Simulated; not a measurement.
# Ge2BaAl2, a composed functional: a self-consistent calculation at fixed positions

Program: an electronic-structure code (development build), plane waves with its own PAW datasets. The cell is strained, with displaced atoms. It was generated, and needn't be a real material.

## Input

Lengths are in Å, energies in eV and positions fractional. Keys for the starting density, mixing and convergence are left out.

```yaml
crystal:
  lattice:
    - [0.040245, 4.146449, -0.014613]
    - [3.986284, 0.040245, -0.049828]
    - [2.093353, 2.116835, -6.835861]
  atoms:
    - { symbol: Ge, position: [0.384865, 0.340443, 0.276618] }
    - { symbol: Ge, position: [0.626689, 0.610855, 0.725468] }
    - { symbol: Ba, position: [0.005965, 0.002177, 0.003354] }
    - { symbol: Al, position: [0.71567, 0.25337, 0.523119] }
    - { symbol: Al, position: [0.26681, 0.700205, 0.504936] }
kpoints:
  mp_grid: { grid: [3, 3, 2], shift: [0, 0, 0] }
magnetization:
  spin_polarized: false
scf:
  occupations: { method: fermi_dirac }
hamiltonian:
  pseudopotentials: { kind: paw }
  xc:
    exchange: pbe
    correlation: pbe
    exx: { coeff: 0.448, omega: 0.114 }
basis:
  ecutwfc: 420
```

## Result

The hybrid ran on the mesh above. Its free energy and density were then corrected to a 5×5×3 mesh, by adding the change that a PBE run showed between the two meshes.

- Free energy: -15629.6656 eV per cell, -3125.9331 eV per atom (its zero depends on the PAW datasets)
- Valence electrons: 44
- k-points at the start of the run: 10
- Spin: not polarised

Electrons near each atom are the smooth valence density's integral over a sphere (radii in Å: Ge 1.40, Ba 1.40, Al 1.40). The spheres may overlap, only waves up to 11 Å⁻¹ are summed, and the values aren't ionic charges.

| Atom | Electrons |
|---|---|
| Ge 1 | 13.13 |
| Ge 2 | 13.28 |
| Ba 3 | 7.33 |
| Al 4 | 2.29 |
| Al 5 | 2.28 |

Long-wave Fourier components of the smooth valence density, as its integral over the cell times exp(-iG·r), in electrons:

| h k l | d, Å | Re | Im |
|---|---|---|---|
| 0 0 1 | 6.802 | -0.71 | 0.21 |
| 1 0 1 | 3.973 | -7.34 | 0.23 |
| 1 0 0 | 3.958 | -11.6 | 0.38 |
| 0 1 1 | 3.849 | -8.56 | -2.22 |
| 0 1 0 | 3.800 | -9.93 | -2.35 |
| 0 0 2 | 3.401 | -14.2 | -0.15 |
| 1 0 2 | 3.070 | 21.3 | -1.18 |
| 1 0 -1 | 3.050 | 19.4 | -0.47 |
| 0 1 2 | 3.030 | 19.9 | 2.18 |
| 0 1 -1 | 2.958 | 19.6 | 2.67 |
| 1 1 1 | 2.902 | 21.3 | 1.78 |
| 1 -1 0 | 2.845 | 20.9 | -3.56 |
| 1 1 2 | 2.691 | -1.83 | -0.74 |
| 1 1 0 | 2.648 | 2.47 | -0.15 |

This state isn't known to be the ground state.
